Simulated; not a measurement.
# Lu2, a composed functional: a self-consistent calculation at fixed positions

Program: an electronic-structure code (development build), plane waves with its own PAW datasets. The cell is a known structure type with other elements put in, at an estimated volume. It was generated, and needn't be a real material.

## Input

Lengths are in Å, energies in eV and positions fractional. Keys for the starting density, mixing and convergence are left out.

```yaml
crystal:
  lattice:
    - [3.372626, 0.0, 0.0]
    - [-1.686313, 2.920781, 0.0]
    - [0.0, 0.0, 5.363737]
  atoms:
    - { symbol: Lu, position: [0.33333, 0.66667, 0.25] }
    - { symbol: Lu, position: [0.66666, 0.33333, 0.75] }
kpoints:
  mp_grid: { grid: [4, 4, 2], shift: [0, 0, 0] }
magnetization:
  spin_polarized: false
scf:
  occupations: { method: fermi_dirac }
hamiltonian:
  pseudopotentials: { kind: paw }
  xc: { preset: r2scan0, exx: 0.368 }
basis:
  ecutwfc: 500
```

## Result

The hybrid ran on the mesh above. Its free energy and density were then corrected to a 6×6×4 mesh, by adding the change that an r2SCAN run showed between the two meshes.

- Free energy: -29473.3777 eV per cell, -14736.6889 eV per atom (its zero depends on the PAW datasets)
- Valence electrons: 50
- k-points at the start of the run: 8
- Spin: not polarised

Electrons near each atom are the smooth valence density's integral over a sphere (radii in Å: Lu 1.40). The spheres may overlap, only waves up to 11 Å⁻¹ are summed, and the values aren't ionic charges.

| Atom | Electrons |
|---|---|
| Lu 1 | 22.89 |
| Lu 2 | 22.89 |

Long-wave Fourier components of the smooth valence density, as its integral over the cell times exp(-iG·r), in electrons:

| h k l | d, Å | Re | Im |
|---|---|---|---|
| 0 1 0 | 2.921 | -16.9 | 0.00 |
| 1 0 0 | 2.921 | -16.9 | 0.00 |
| 1 -1 0 | 2.921 | -16.9 | 0.00 |
| 0 0 2 | 2.682 | -31.9 | 0.00 |
| 0 1 1 | 2.565 | 26.8 | 0.00 |
| 0 1 -1 | 2.565 | -26.8 | 0.00 |
| 1 0 1 | 2.565 | -26.8 | 0.00 |
| 1 0 -1 | 2.565 | 26.8 | 0.00 |
| 1 -1 1 | 2.565 | 26.8 | 0.00 |
| 1 -1 -1 | 2.565 | -26.8 | 0.00 |
| 0 1 2 | 1.975 | 12.5 | 0.00 |
| 0 1 -2 | 1.975 | 12.5 | 0.00 |
| 1 0 2 | 1.975 | 12.5 | 0.00 |
| 1 0 -2 | 1.975 | 12.5 | 0.00 |

This state isn't known to be the ground state.
